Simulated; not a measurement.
# Au4InP, r2SCAN: a self-consistent calculation at fixed positions

Program: an electronic-structure code (development build), plane waves with its own PAW datasets. The cell is disordered. It was generated, and needn't be a real material.

## Input

Lengths are in Å, energies in eV and positions fractional. Keys for the starting density, mixing and convergence are left out.

```yaml
crystal:
  lattice:
    - [4.960482, -0.45353, -0.14304]
    - [-0.926575, 4.798283, -0.25185]
    - [0.780527, 1.255004, 4.531389]
  atoms:
    - { symbol: Au, position: [0.734955, 0.749102, 0.341085] }
    - { symbol: Au, position: [0.763627, 0.343774, 0.085166] }
    - { symbol: Au, position: [0.206215, 0.204912, 0.267406] }
    - { symbol: Au, position: [0.194363, 0.658728, 0.512027] }
    - { symbol: In, position: [0.771554, 0.952053, 0.789134] }
    - { symbol: P, position: [0.424133, 0.264526, 0.731875] }
kpoints:
  mp_grid: { grid: [4, 4, 4], shift: [0.5, 0.5, 0.5] }
magnetization:
  spin_polarized: false
scf:
  occupations: { method: fermi_dirac }
  lower_state_search: "off"
hamiltonian:
  pseudopotentials: { kind: paw }
  xc: r2scan
basis:
  ecutwfc: 500
```

## Result

- Free energy: -59023.0160 eV per cell, -9837.1693 eV per atom (its zero depends on the PAW datasets)
- Energy extrapolated to zero smearing: -59022.9767 eV per cell
- Valence electrons: 94
- k-points at the start of the run: 32
- Spin: not polarised

Electrons near each atom are the smooth valence density's integral over a sphere (radii in Å: Au 1.40, In 1.40, P 1.39). The spheres may overlap, only waves up to 11 Å⁻¹ are summed, and the values aren't ionic charges.

| Atom | Electrons |
|---|---|
| Au 1 | 18.26 |
| Au 2 | 18.13 |
| Au 3 | 18.08 |
| Au 4 | 17.99 |
| In 5 | 11.69 |
| P 6 | 4.57 |

Long-wave Fourier components of the smooth valence density, as its integral over the cell times exp(-iG·r), in electrons:

| h k l | d, Å | Re | Im |
|---|---|---|---|
| 1 0 0 | 4.719 | 7.83 | 9.86 |
| 0 0 1 | 4.622 | -9.97 | -21.9 |
| 0 1 0 | 4.589 | -3.35 | 0.54 |
| 1 -1 0 | 3.940 | 7.32 | 3.46 |
| 0 1 1 | 3.685 | -5.71 | -18.7 |
| 1 0 1 | 3.625 | -3.84 | 16.7 |
| 1 -1 -1 | 3.069 | 3.10 | 6.99 |
| 1 0 -1 | 3.052 | -1.38 | 21.2 |
| 0 1 -1 | 2.949 | 9.51 | -28.6 |
| 1 -1 1 | 2.933 | -11.6 | -18.9 |
| 1 1 0 | 2.882 | -6.98 | 3.52 |
| 1 1 1 | 2.764 | -11.3 | 1.00 |
| 2 -1 0 | 2.417 | -2.47 | 4.68 |
| 1 -2 0 | 2.364 | 22.6 | 6.66 |

This state isn't known to be the ground state.
